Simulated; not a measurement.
# GeZr3, PBE: a self-consistent calculation at fixed positions

Program: an electronic-structure code (development build), plane waves with its own PAW datasets. The cell is a known structure type with other elements put in, at an estimated volume. It was generated, and needn't be a real material.

## Input

Lengths are in Å, energies in eV and positions fractional. Keys for the starting density, mixing and convergence are left out.

```yaml
crystal:
  lattice:
    - [4.418611, 0.0, 0.0]
    - [0.0, 4.418611, 0.0]
    - [0.0, 0.0, 4.418611]
  atoms:
    - { symbol: Ge, position: [0.0, 0.0, 0.0] }
    - { symbol: Zr, position: [0.0, 0.5, 0.5] }
    - { symbol: Zr, position: [0.5, 0.0, 0.5] }
    - { symbol: Zr, position: [0.5, 0.5, 0.0] }
kpoints:
  mp_grid: { grid: [4, 4, 4], shift: [0.5, 0.5, 0.5] }
magnetization:
  spin_polarized: false
scf:
  occupations: { method: cold, width: 0.1393 }
  lower_state_search: "off"
hamiltonian:
  pseudopotentials: { kind: paw }
  xc: pbe
basis:
  ecutwfc: 420
```

## Result

- Free energy: -16847.8891 eV per cell, -4211.9723 eV per atom (its zero depends on the PAW datasets)
- Energy extrapolated to zero smearing: -16847.8833 eV per cell
- Valence electrons: 50
- k-points at the start of the run: 4
- Spin: not polarised

Electrons near each atom are the smooth valence density's integral over a sphere (radii in Å: Ge 1.40, Zr 1.40). The spheres may overlap, only waves up to 11 Å⁻¹ are summed, and the values aren't ionic charges.

| Atom | Electrons |
|---|---|
| Ge 1 | 12.92 |
| Zr 2 | 10.14 |
| Zr 3 | 10.14 |
| Zr 4 | 10.14 |

Long-wave Fourier components of the smooth valence density, as its integral over the cell times exp(-iG·r), in electrons:

| h k l | d, Å | Re | Im |
|---|---|---|---|
| 0 0 1 | 4.419 | 3.09 | 0.00 |
| 0 1 0 | 4.419 | 3.09 | 0.00 |
| 1 0 0 | 4.419 | 3.09 | 0.00 |
| 0 1 1 | 3.124 | 3.82 | 0.00 |
| 0 1 -1 | 3.124 | 3.82 | 0.00 |
| 1 0 1 | 3.124 | 3.82 | 0.00 |
| 1 0 -1 | 3.124 | 3.82 | 0.00 |
| 1 1 0 | 3.124 | 3.82 | 0.00 |
| 1 -1 0 | 3.124 | 3.82 | 0.00 |
| 1 1 1 | 2.551 | 23.0 | 0.00 |
| 1 1 -1 | 2.551 | 23.0 | 0.00 |
| 1 -1 1 | 2.551 | 23.0 | 0.00 |
| 1 -1 -1 | 2.551 | 23.0 | 0.00 |
| 0 0 2 | 2.209 | 19.2 | 0.00 |

This state isn't known to be the ground state.
